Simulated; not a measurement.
# SrNi2Si2, r2SCAN with spin-orbit coupling: a self-consistent calculation at fixed positions

Program: an electronic-structure code (development build), plane waves with its own PAW datasets. The cell is a known structure type with other elements put in, then strained and with its atoms displaced. It was generated, and needn't be a real material.

## Input

Lengths are in Å, energies in eV and positions fractional. Keys for the starting density, mixing and convergence are left out.

```yaml
crystal:
  lattice:
    - [0.011023, 4.232268, -0.003767]
    - [4.24867, 0.011023, -0.011879]
    - [2.143623, 2.126014, -4.929002]
  atoms:
    - { symbol: Sr, position: [0.049879, 0.978343, 0.020614] }
    - { symbol: Ni, position: [0.703282, 0.229415, 0.496395], spin: 2, spin_axis: [0.37086, 0.36781, -0.85275] }
    - { symbol: Ni, position: [0.319994, 0.747928, 0.511033], spin: 2, spin_axis: [0.37086, 0.36781, -0.85275] }
    - { symbol: Si, position: [0.356304, 0.398867, 0.302839] }
    - { symbol: Si, position: [0.644106, 0.62402, 0.773057] }
kpoints:
  mp_grid: { grid: [5, 5, 4], shift: [0.5, 0.0, 0.5] }
magnetization:
  noncollinear: true
  spin_orbit: true
scf:
  occupations: { method: fermi_dirac }
hamiltonian:
  pseudopotentials: { kind: paw_fr }
  xc: r2scan
basis:
  ecutwfc: 500
```

## Result

- Free energy: -16517.9358 eV per cell, -3303.5872 eV per atom (its zero depends on the PAW datasets)
- Energy extrapolated to zero smearing: -16517.8825 eV per cell
- Valence electrons: 54
- k-points at the start of the run: 100
- Spin: spinor wavefunctions, with every site's spin moment under 0.01 μB

Electrons near each atom are the smooth valence density's integral over a sphere (radii in Å: Sr 1.40, Ni 1.38, Si 1.40). The spheres may overlap, only waves up to 11 Å⁻¹ are summed, and the values aren't ionic charges.

| Atom | Electrons |
|---|---|
| Sr 1 | 8.13 |
| Ni 2 | 17.83 |
| Ni 3 | 17.82 |
| Si 4 | 3.68 |
| Si 5 | 3.33 |

Long-wave Fourier components of the smooth valence density, as its integral over the cell times exp(-iG·r), in electrons:

| h k l | d, Å | Re | Im |
|---|---|---|---|
| 0 0 1 | 4.921 | -25.6 | -0.08 |
| 0 1 1 | 3.909 | 0.83 | 0.57 |
| 0 1 0 | 3.893 | 4.85 | 1.16 |
| 1 0 1 | 3.890 | 14.9 | -3.11 |
| 1 0 0 | 3.885 | -7.46 | -1.08 |
| 1 1 1 | 3.006 | -17.9 | -1.51 |
| 1 -1 0 | 2.991 | -19.5 | 1.92 |
| 0 1 2 | 2.604 | 8.51 | -0.97 |
| 1 0 2 | 2.595 | -7.09 | -1.17 |
| 1 0 -1 | 2.591 | 12.7 | -0.86 |
| 0 1 -1 | 2.590 | 4.24 | 1.08 |
| 1 1 2 | 2.571 | 25.0 | -2.49 |
| 1 1 0 | 2.559 | 26.4 | -0.63 |
| 1 -1 -1 | 2.559 | 27.2 | -4.19 |

This state isn't known to be the ground state.
